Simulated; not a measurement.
# Al4O8H4, a composed functional: a self-consistent calculation at fixed positions

Program: an electronic-structure code (development build), plane waves with its own PAW datasets. The cell matches entry 9010886 of the Crystallography Open Database, at 0.998 times its volume per atom.

## Input

Lengths are in Å, energies in eV and positions fractional. Keys for the starting density, mixing and convergence are left out.

```yaml
crystal:
  lattice:
    - [4.312332, 0.0, 0.0]
    - [0.0, 9.314238, 0.0]
    - [0.0, 0.0, 2.810261]
  atoms:
    - { symbol: Al, position: [0.0447, 0.8572, 0.25] }
    - { symbol: Al, position: [0.9553, 0.1428, 0.75] }
    - { symbol: Al, position: [0.5447, 0.6428, 0.75] }
    - { symbol: Al, position: [0.4553, 0.3572, 0.25] }
    - { symbol: O, position: [0.7069, 0.1975, 0.25] }
    - { symbol: O, position: [0.2931, 0.8025, 0.75] }
    - { symbol: O, position: [0.2069, 0.3025, 0.75] }
    - { symbol: O, position: [0.7931, 0.6975, 0.25] }
    - { symbol: O, position: [0.2005, 0.0535, 0.25] }
    - { symbol: O, position: [0.7995, 0.9465, 0.75] }
    - { symbol: O, position: [0.7005, 0.4465, 0.75] }
    - { symbol: O, position: [0.2995, 0.5535, 0.25] }
    - { symbol: H, position: [0.35, 0.12, 0.25] }
    - { symbol: H, position: [0.65, 0.88, 0.75] }
    - { symbol: H, position: [0.85, 0.38, 0.75] }
    - { symbol: H, position: [0.15, 0.62, 0.25] }
kpoints:
  mp_grid: { grid: [4, 2, 6], shift: [0.5, 0.5, 0.0] }
magnetization:
  spin_polarized: false
scf:
  occupations: { method: cold, width: 0.1529 }
  lower_state_search: "off"
hamiltonian:
  pseudopotentials: { kind: paw }
  xc: { exchange: { pbe: 0.33, rpw86: 0.67 }, correlation: pbe }
basis:
  ecutwfc: 420
```

## Result

- Free energy: -6826.7658 eV per cell, -426.6729 eV per atom (its zero depends on the PAW datasets)
- Energy extrapolated to zero smearing: -6826.7658 eV per cell
- Valence electrons: 64
- k-points at the start of the run: 8
- Spin: not polarised

Electrons near each atom are the smooth valence density's integral over a sphere (radii in Å: Al 1.40, O 0.95, H 0.66). The spheres may overlap, only waves up to 11 Å⁻¹ are summed, and the values aren't ionic charges.

| Atom | Electrons |
|---|---|
| Al 1 | 4.10 |
| Al 2 | 4.10 |
| Al 3 | 4.10 |
| Al 4 | 4.10 |
| O 5 | 5.93 |
| O 6 | 5.93 |
| O 7 | 5.93 |
| O 8 | 5.93 |
| O 9 | 6.11 |
| O 10 | 6.11 |
| O 11 | 6.11 |
| O 12 | 6.11 |
| H 13 | 1.30 |
| H 14 | 1.30 |
| H 15 | 1.30 |
| H 16 | 1.30 |

Long-wave Fourier components of the smooth valence density, as its integral over the cell times exp(-iG·r), in electrons:

| h k l | d, Å | Re | Im |
|---|---|---|---|
| 0 2 0 | 4.657 | -1.39 | 0.00 |
| 1 1 0 | 3.913 | 5.39 | 0.00 |
| 1 -1 0 | 3.913 | 5.39 | 0.00 |
| 1 2 0 | 3.164 | -1.07 | 0.00 |
| 1 -2 0 | 3.164 | 1.07 | 0.00 |
| 1 3 0 | 2.520 | 6.12 | 0.00 |
| 1 -3 0 | 2.520 | 6.12 | 0.00 |
| 0 2 1 | 2.406 | -20.4 | 0.00 |
| 0 2 -1 | 2.406 | 20.4 | 0.00 |
| 1 0 1 | 2.354 | -1.12 | 0.00 |
| 1 0 -1 | 2.354 | 1.12 | 0.00 |
| 0 4 0 | 2.329 | 5.16 | 0.00 |
| 1 1 1 | 2.283 | 2.93 | 0.00 |
| 1 1 -1 | 2.283 | -2.93 | 0.00 |

This state isn't known to be the ground state.
